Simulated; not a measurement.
# S6Tl6B2, a composed functional: a self-consistent calculation at fixed positions

Program: an electronic-structure code (development build), plane waves with its own PAW datasets. The cell is a known structure type with other elements put in, at an estimated volume, with no exact symmetry. It was generated, and needn't be a real material.

## Input

Lengths are in Å, energies in eV and positions fractional. Keys for the starting density, mixing and convergence are left out.

```yaml
crystal:
  lattice:
    - [5.66977274, -0.10793584, 0.04017553]
    - [-0.19229872, 9.92081415, 0.14353923]
    - [-0.93646199, 0.11677029, 6.80249799]
  atoms:
    - { symbol: S, position: [0.672323, 0.236777, 0.467765] }
    - { symbol: S, position: [0.327994, 0.7506, 0.564944] }
    - { symbol: Tl, position: [0.730515, 0.565113, 0.329393] }
    - { symbol: Tl, position: [0.233593, 0.087451, 0.661251] }
    - { symbol: Tl, position: [0.249072, 0.446038, 0.671347] }
    - { symbol: Tl, position: [0.712769, 0.96364, 0.31258] }
    - { symbol: B, position: [0.40732, 0.233609, 0.24735] }
    - { symbol: B, position: [0.618465, 0.741503, 0.758012] }
    - { symbol: S, position: [0.273304, 0.065058, 0.178301] }
    - { symbol: S, position: [0.754538, 0.57773, 0.877265] }
    - { symbol: S, position: [0.75854, 0.90974, 0.820333] }
    - { symbol: S, position: [0.253169, 0.415569, 0.146388] }
    - { symbol: Tl, position: [0.862364, 0.249665, 0.98065] }
    - { symbol: Tl, position: [0.185977, 0.756512, 0.016968] }
kpoints:
  mp_grid: { grid: [3, 2, 3], shift: [0.0, 0.5, 0.0] }
magnetization:
  spin_polarized: false
scf:
  occupations: { method: fermi_dirac }
  lower_state_search: "off"
hamiltonian:
  pseudopotentials: { kind: paw }
  xc: { exchange: r2scan, correlation: pbe }
basis:
  ecutwfc: 500
```

## Result

- Free energy: -74494.4298 eV per cell, -5321.0307 eV per atom (its zero depends on the PAW datasets)
- Energy extrapolated to zero smearing: -74494.4297 eV per cell
- Valence electrons: 120
- k-points at the start of the run: 9
- Spin: not polarised

Electrons near each atom are the smooth valence density's integral over a sphere (radii in Å: S 1.32, Tl 1.40, B 1.15). The spheres may overlap, only waves up to 11 Å⁻¹ are summed, and the values aren't ionic charges.

| Atom | Electrons |
|---|---|
| S 1 | 5.31 |
| S 2 | 5.29 |
| Tl 3 | 11.11 |
| Tl 4 | 11.10 |
| Tl 5 | 11.12 |
| Tl 6 | 11.17 |
| B 7 | 2.72 |
| B 8 | 2.87 |
| S 9 | 5.45 |
| S 10 | 5.36 |
| S 11 | 5.41 |
| S 12 | 5.27 |
| Tl 13 | 11.14 |
| Tl 14 | 11.14 |

Long-wave Fourier components of the smooth valence density, as the integral over the cell of the density times exp(-iG·r), in electrons:

| h k l | d, Å | Re | Im |
|---|---|---|---|
| 0 1 0 | 9.912 | 0.83 | -2.11 |
| 0 0 1 | 6.807 | 2.98 | -0.09 |
| 0 1 1 | 5.689 | -0.29 | -0.10 |
| 1 0 0 | 5.620 | -0.19 | -1.57 |
| 0 1 -1 | 5.536 | -2.17 | 4.96 |
| 1 -1 0 | 4.962 | 0.26 | 4.23 |
| 0 2 0 | 4.956 | 4.78 | -4.97 |
| 1 1 0 | 4.819 | -1.90 | -2.59 |
| 1 0 -1 | 4.636 | -2.92 | -4.84 |
| 1 -1 -1 | 4.279 | -4.31 | -2.84 |
| 1 1 -1 | 4.124 | 7.27 | -2.98 |
| 1 0 1 | 4.084 | 29.7 | 4.86 |
| 0 2 1 | 4.064 | -18.6 | -0.61 |
| 0 2 -1 | 3.952 | -15.8 | 9.26 |

This state isn't known to be the ground state.
